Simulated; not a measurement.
# Ca2Ni2Ge2H2, PBE: a self-consistent calculation at fixed positions

Program: an electronic-structure code (development build), plane waves with its own PAW datasets. The cell matches entry 4118244 of the Crystallography Open Database, at 0.993 times its volume per atom.

## Input

Lengths are in Å, energies in eV and positions fractional. Keys for the starting density, mixing and convergence are left out.

```yaml
crystal:
  lattice:
    - [3.994374, 0.0, 0.0]
    - [0.0, 3.994374, 0.0]
    - [0.0, 0.0, 7.746749]
  atoms:
    - { symbol: Ca, position: [0.25, 0.25, 0.1507] }
    - { symbol: Ca, position: [0.75, 0.75, 0.8493] }
    - { symbol: Ni, position: [0.75, 0.25, 0.5] }
    - { symbol: Ni, position: [0.25, 0.75, 0.5] }
    - { symbol: Ge, position: [0.25, 0.25, 0.6605] }
    - { symbol: Ge, position: [0.75, 0.75, 0.3395] }
    - { symbol: H, position: [0.75, 0.25, 0.0] }
    - { symbol: H, position: [0.25, 0.75, 0.0] }
kpoints:
  mp_grid: { grid: [5, 5, 3], shift: [0.0, 0.0, 0.5] }
magnetization:
  spin_polarized: false
scf:
  occupations: { method: fermi_dirac }
  lower_state_search: "off"
hamiltonian:
  pseudopotentials: { kind: paw }
  xc: pbe
basis:
  ecutwfc: 420
```

## Result

- Free energy: -23939.1144 eV per cell, -2992.3893 eV per atom (its zero depends on the PAW datasets)
- Energy extrapolated to zero smearing: -23939.0591 eV per cell
- Valence electrons: 86
- k-points at the start of the run: 12
- Spin: not polarised

Electrons near each atom are the smooth valence density's integral over a sphere (radii in Å: Ca 1.40, Ni 1.38, Ge 1.40, H 0.66). The spheres may overlap, only waves up to 11 Å⁻¹ are summed, and the values aren't ionic charges.

| Atom | Electrons |
|---|---|
| Ca 1 | 8.47 |
| Ca 2 | 8.47 |
| Ni 3 | 17.75 |
| Ni 4 | 17.75 |
| Ge 5 | 13.12 |
| Ge 6 | 13.12 |
| H 7 | 0.66 |
| H 8 | 0.66 |

Long-wave Fourier components of the smooth valence density, as its integral over the cell times exp(-iG·r), in electrons:

| h k l | d, Å | Re | Im |
|---|---|---|---|
| 0 0 1 | 7.747 | -35.9 | 0.00 |
| 0 0 2 | 3.873 | 18.1 | 0.00 |
| 0 1 1 | 3.550 | 7.53 | 0.00 |
| 0 1 -1 | 3.550 | -7.53 | 0.00 |
| 1 0 1 | 3.550 | 7.53 | 0.00 |
| 1 0 -1 | 3.550 | -7.53 | 0.00 |
| 1 1 0 | 2.824 | -1.40 | 0.00 |
| 1 -1 0 | 2.824 | 1.40 | 0.00 |
| 0 1 2 | 2.781 | -26.6 | 0.00 |
| 0 1 -2 | 2.781 | 26.6 | 0.00 |
| 1 0 2 | 2.781 | -26.6 | 0.00 |
| 1 0 -2 | 2.781 | 26.6 | 0.00 |
| 1 1 1 | 2.654 | -20.4 | 0.00 |
| 1 1 -1 | 2.654 | -20.4 | 0.00 |

This state isn't known to be the ground state.
